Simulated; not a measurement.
# Ca3CoO, r2SCAN: a self-consistent calculation at fixed positions

Program: an electronic-structure code (development build), plane waves with its own PAW datasets. The cell is a known structure type with other elements put in, at an estimated volume. It was generated, and needn't be a real material.

## Input

Lengths are in Å, energies in eV and positions fractional. Keys for the starting density, mixing and convergence are left out.

```yaml
crystal:
  lattice:
    - [4.58099774, 0.0, 0.0]
    - [0.0, 4.58099774, 0.0]
    - [0.0, 0.0, 4.58099774]
  atoms:
    - { symbol: Ca, position: [0.0, 0.5, 0.5] }
    - { symbol: Ca, position: [0.5, 0.0, 0.5] }
    - { symbol: Ca, position: [0.5, 0.5, 0.0] }
    - { symbol: Co, position: [0.0, 0.0, 0.0] }
    - { symbol: O, position: [0.5, 0.5, 0.5] }
kpoints:
  mp_grid: { grid: [4, 4, 4], shift: [0.5, 0.5, 0.5] }
magnetization:
  spin_polarized: false
scf:
  occupations: { method: fermi_dirac }
  lower_state_search: "off"
hamiltonian:
  pseudopotentials: { kind: paw }
  xc: r2scan
basis:
  ecutwfc: 500
```

## Result

- Free energy: -11166.7643 eV per cell, -2233.3529 eV per atom (its zero depends on the PAW datasets)
- Energy extrapolated to zero smearing: -11166.6933 eV per cell
- Valence electrons: 53
- k-points at the start of the run: 4
- Spin: not polarised

Electrons near each atom are the smooth valence density's integral over a sphere (radii in Å: Ca 1.40, Co 1.39, O 0.95). The spheres may overlap, only waves up to 11 Å⁻¹ are summed, and the values aren't ionic charges.

| Atom | Electrons |
|---|---|
| Ca 1 | 8.64 |
| Ca 2 | 8.64 |
| Ca 3 | 8.64 |
| Co 4 | 16.25 |
| O 5 | 5.79 |

Long-wave Fourier components of the smooth valence density, as its integral over the cell times exp(-iG·r), in electrons:

| h k l | d, Å | Re | Im |
|---|---|---|---|
| 0 0 1 | 4.581 | 2.12 | 0.00 |
| 0 1 0 | 4.581 | 2.12 | 0.00 |
| 1 0 0 | 4.581 | 2.12 | 0.00 |
| 0 1 1 | 3.239 | 11.9 | 0.00 |
| 0 1 -1 | 3.239 | 11.9 | 0.00 |
| 1 0 1 | 3.239 | 11.9 | 0.00 |
| 1 0 -1 | 3.239 | 11.9 | 0.00 |
| 1 1 0 | 3.239 | 11.9 | 0.00 |
| 1 -1 0 | 3.239 | 11.9 | 0.00 |
| 1 1 1 | 2.645 | 22.5 | 0.00 |
| 1 1 -1 | 2.645 | 22.5 | 0.00 |
| 1 -1 1 | 2.645 | 22.5 | 0.00 |
| 1 -1 -1 | 2.645 | 22.5 | 0.00 |
| 0 0 2 | 2.291 | 27.4 | 0.00 |

This state isn't known to be the ground state.
